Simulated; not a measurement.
# SnCoS4Cu2, r2SCAN: a self-consistent calculation at fixed positions

Program: an electronic-structure code (development build), plane waves with its own PAW datasets. The cell is strained, with displaced atoms. It was generated, and needn't be a real material.

## Input

Lengths are in Å, energies in eV and positions fractional. Keys for the starting density, mixing and convergence are left out.

```yaml
crystal:
  lattice:
    - [-0.046427, 5.309502, 0.037425]
    - [5.19737, -0.046427, 0.024871]
    - [2.550605, 2.594121, -5.30376]
  atoms:
    - { symbol: Sn, position: [0.461797, 0.493394, 0.059609] }
    - { symbol: Co, position: [0.023282, 0.05162, 0.978069] }
    - { symbol: S, position: [0.369635, 0.385067, 0.718211] }
    - { symbol: S, position: [0.630104, 0.102991, 0.223704] }
    - { symbol: S, position: [0.891683, 0.88559, 0.760137] }
    - { symbol: S, position: [0.139034, 0.676076, 0.198477] }
    - { symbol: Cu, position: [0.751502, 0.270004, 0.467834] }
    - { symbol: Cu, position: [0.248089, 0.770154, 0.470267] }
kpoints:
  mp_grid: { grid: [4, 4, 4], shift: [0.0, 0.5, 0.0] }
magnetization:
  spin_polarized: true
scf:
  occupations: { method: fermi_dirac }
hamiltonian:
  pseudopotentials: { kind: paw }
  xc: r2scan
basis:
  ecutwfc: 500
```

## Result

- Free energy: -28057.0681 eV per cell, -3507.1335 eV per atom (its zero depends on the PAW datasets)
- Energy extrapolated to zero smearing: -28057.0473 eV per cell
- Valence electrons: 93
- k-points at the start of the run: 32
- Spin: collinear
- Total spin moment of the cell: about 2.9 μB

Electrons near each atom are the smooth valence density's integral over a sphere (radii in Å: Sn 1.40, Co 1.39, S 1.32, Cu 1.40). The spheres may overlap, only waves up to 11 Å⁻¹ are summed, and the values aren't ionic charges. The spin moments are the program's own, from other spheres that don't overlap.

| Atom | Electrons | Spin moment, μB |
|---|---|---|
| Sn 1 | 12.68 | 0.01 |
| Co 2 | 17.11 | 2.02 |
| S 3 | 5.56 | 0.09 |
| S 4 | 5.70 | 0.06 |
| S 5 | 5.47 | 0.09 |
| S 6 | 5.90 | 0.05 |
| Cu 7 | 18.57 | 0.09 |
| Cu 8 | 18.89 | 0.09 |

Long-wave Fourier components of the smooth valence density, as the integral over the cell of the density times exp(-iG·r), in electrons:

| h k l | d, Å | Re | Im |
|---|---|---|---|
| 0 0 1 | 5.334 | -6.71 | -8.35 |
| 1 0 0 | 4.780 | 4.75 | -5.31 |
| 1 0 1 | 4.726 | 5.58 | 2.30 |
| 0 1 0 | 4.690 | 4.81 | -3.89 |
| 0 1 1 | 4.654 | 5.94 | 0.80 |
| 1 -1 0 | 3.747 | -8.61 | 0.26 |
| 1 1 1 | 3.681 | -9.25 | -6.70 |
| 1 -1 -1 | 3.071 | 47.6 | -7.89 |
| 1 -1 1 | 3.062 | 46.1 | 22.3 |
| 1 1 0 | 3.054 | 49.7 | 3.50 |
| 1 1 2 | 3.006 | 49.6 | -8.40 |
| 1 0 -1 | 2.974 | 5.47 | -8.36 |
| 0 1 -1 | 2.948 | 3.87 | -7.08 |
| 1 0 2 | 2.935 | 3.73 | 5.91 |

This state isn't known to be the ground state.
